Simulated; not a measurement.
# O3MnV, r2SCAN: a self-consistent calculation at fixed positions

Program: an electronic-structure code (development build), plane waves with its own PAW datasets. The cell is a known structure type with other elements put in, then strained and with its atoms displaced. It was generated, and needn't be a real material.

## Input

Lengths are in Å, energies in eV and positions fractional. Keys for the starting density, mixing and convergence are left out.

```yaml
crystal:
  lattice:
    - [3.403269, -0.011592, -0.018935]
    - [-0.011592, 3.479886, 0.01835]
    - [-0.018935, 0.01835, 3.610641]
  atoms:
    - { symbol: O, position: [0.484429, 0.506063, 0.994267] }
    - { symbol: O, position: [0.004583, 0.513756, 0.486593] }
    - { symbol: O, position: [0.480002, 0.004828, 0.523903] }
    - { symbol: Mn, position: [0.984883, 0.986527, 0.97575], spin: 4.5 }
    - { symbol: V, position: [0.518037, 0.493148, 0.495362], spin: 2.0 }
kpoints:
  mp_grid: { grid: [5, 5, 5], shift: [0.0, 0.5, 0.5] }
magnetization:
  spin_polarized: true
scf:
  occupations: { method: fermi_dirac, width: 0.0964 }
hamiltonian:
  pseudopotentials: { kind: paw }
  xc: r2scan
basis:
  ecutwfc: 500
```

## Result

- Free energy: -8527.5767 eV per cell, -1705.5153 eV per atom (its zero depends on the PAW datasets)
- Energy extrapolated to zero smearing: -8527.5568 eV per cell
- Valence electrons: 46
- k-points at the start of the run: 63
- Spin: collinear
- Total spin moment of the cell: about 4.6 μB

Electrons near each atom are the smooth valence density's integral over a sphere (radii in Å: O 0.95, Mn 1.40, V 1.40). The spheres may overlap, only waves up to 11 Å⁻¹ are summed, and the values aren't ionic charges. The spin moments are the program's own, from other spheres that don't overlap.

| Atom | Electrons | Spin moment, μB |
|---|---|---|
| O 1 | 5.92 | 0.07 |
| O 2 | 6.05 | 0.05 |
| O 3 | 5.99 | 0.07 |
| Mn 4 | 13.83 | 4.35 |
| V 5 | 16.06 | -0.17 |

Long-wave Fourier components of the smooth valence density, as the integral over the cell of the density times exp(-iG·r), in electrons:

| h k l | d, Å | Re | Im |
|---|---|---|---|
| 0 0 1 | 3.610 | -2.96 | 1.96 |
| 0 1 0 | 3.480 | -2.85 | 1.01 |
| 1 0 0 | 3.403 | -2.72 | 0.86 |
| 0 1 1 | 2.518 | 12.2 | 3.43 |
| 0 1 -1 | 2.493 | 12.3 | -1.37 |
| 1 0 -1 | 2.490 | 12.1 | -0.29 |
| 1 0 1 | 2.463 | 12.0 | 0.80 |
| 1 -1 0 | 2.441 | 12.1 | -1.32 |
| 1 1 0 | 2.425 | 11.9 | 1.43 |
| 1 -1 -1 | 2.036 | 11.3 | 1.15 |
| 1 1 -1 | 2.014 | 11.2 | 0.99 |
| 1 1 1 | 2.013 | 10.9 | 2.78 |
| 1 -1 1 | 2.008 | 11.2 | 2.97 |
| 0 0 2 | 1.805 | 19.3 | 2.20 |

This state isn't known to be the ground state.
